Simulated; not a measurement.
# P2V6, revPBE with spin-orbit coupling: a self-consistent calculation at fixed positions

Program: an electronic-structure code (development build), plane waves with its own PAW datasets. The cell is a known structure type with other elements put in, at an estimated volume. It was generated, and needn't be a real material.

## Input

Lengths are in Å, energies in eV and positions fractional. Keys for the starting density, mixing and convergence are left out.

```yaml
crystal:
  lattice:
    - [4.59779, 0.0, 0.0]
    - [0.0, 4.59779, 0.0]
    - [0.0, 0.0, 4.59779]
  atoms:
    - { symbol: P, position: [0.0, 0.0, 0.0] }
    - { symbol: P, position: [0.5, 0.5, 0.5] }
    - { symbol: V, position: [0.25, 0.0, 0.5], spin: 2, spin_axis: [0.0, 0.0, 1.0] }
    - { symbol: V, position: [0.5, 0.75, 0.0], spin: 2, spin_axis: [0.0, 0.0, 1.0] }
    - { symbol: V, position: [0.75, 0.0, 0.5], spin: 2, spin_axis: [0.0, 0.0, 1.0] }
    - { symbol: V, position: [0.5, 0.25, 0.0], spin: 2, spin_axis: [0.0, 0.0, 1.0] }
    - { symbol: V, position: [0.0, 0.5, 0.75], spin: 2, spin_axis: [0.0, 0.0, 1.0] }
    - { symbol: V, position: [0.0, 0.5, 0.25], spin: 2, spin_axis: [0.0, 0.0, 1.0] }
kpoints:
  mp_grid: { grid: [4, 4, 4], shift: [0.5, 0.5, 0.5] }
magnetization:
  noncollinear: true
  spin_orbit: true
scf:
  occupations: { method: fermi_dirac }
hamiltonian:
  pseudopotentials: { kind: paw_fr }
  xc: revpbe
basis:
  ecutwfc: 420
```

## Result

- Free energy: -19014.9900 eV per cell, -2376.8737 eV per atom (its zero depends on the PAW datasets)
- Energy extrapolated to zero smearing: -19014.9052 eV per cell
- Valence electrons: 88
- k-points at the start of the run: 6
- Spin: spinor wavefunctions, with every site's spin moment under 0.01 μB

Electrons near each atom are the smooth valence density's integral over a sphere (radii in Å: P 1.39, V 1.40). The spheres may overlap, only waves up to 11 Å⁻¹ are summed, and the values aren't ionic charges.

| Atom | Electrons |
|---|---|
| P 1 | 5.09 |
| P 2 | 5.09 |
| V 3 | 12.81 |
| V 4 | 12.81 |
| V 5 | 12.81 |
| V 6 | 12.81 |
| V 7 | 12.81 |
| V 8 | 12.81 |

Long-wave Fourier components of the smooth valence density, as the integral over the cell of the density times exp(-iG·r), in electrons:

| h k l | d, Å | Re | Im |
|---|---|---|---|
| 0 1 1 | 3.251 | -13.7 | 0.00 |
| 0 1 -1 | 3.251 | -13.7 | 0.00 |
| 1 0 1 | 3.251 | -13.7 | 0.00 |
| 1 0 -1 | 3.251 | -13.7 | 0.00 |
| 1 1 0 | 3.251 | -13.7 | 0.00 |
| 1 -1 0 | 3.251 | -13.7 | 0.00 |
| 0 0 2 | 2.299 | 14.9 | 0.00 |
| 0 2 0 | 2.299 | 14.9 | 0.00 |
| 2 0 0 | 2.299 | 14.9 | 0.00 |
| 0 1 2 | 2.056 | 23.4 | 0.00 |
| 0 1 -2 | 2.056 | 23.4 | 0.00 |
| 0 2 1 | 2.056 | -23.4 | 0.00 |
| 0 2 -1 | 2.056 | -23.4 | 0.00 |
| 1 0 2 | 2.056 | -23.4 | 0.00 |

This state isn't known to be the ground state.
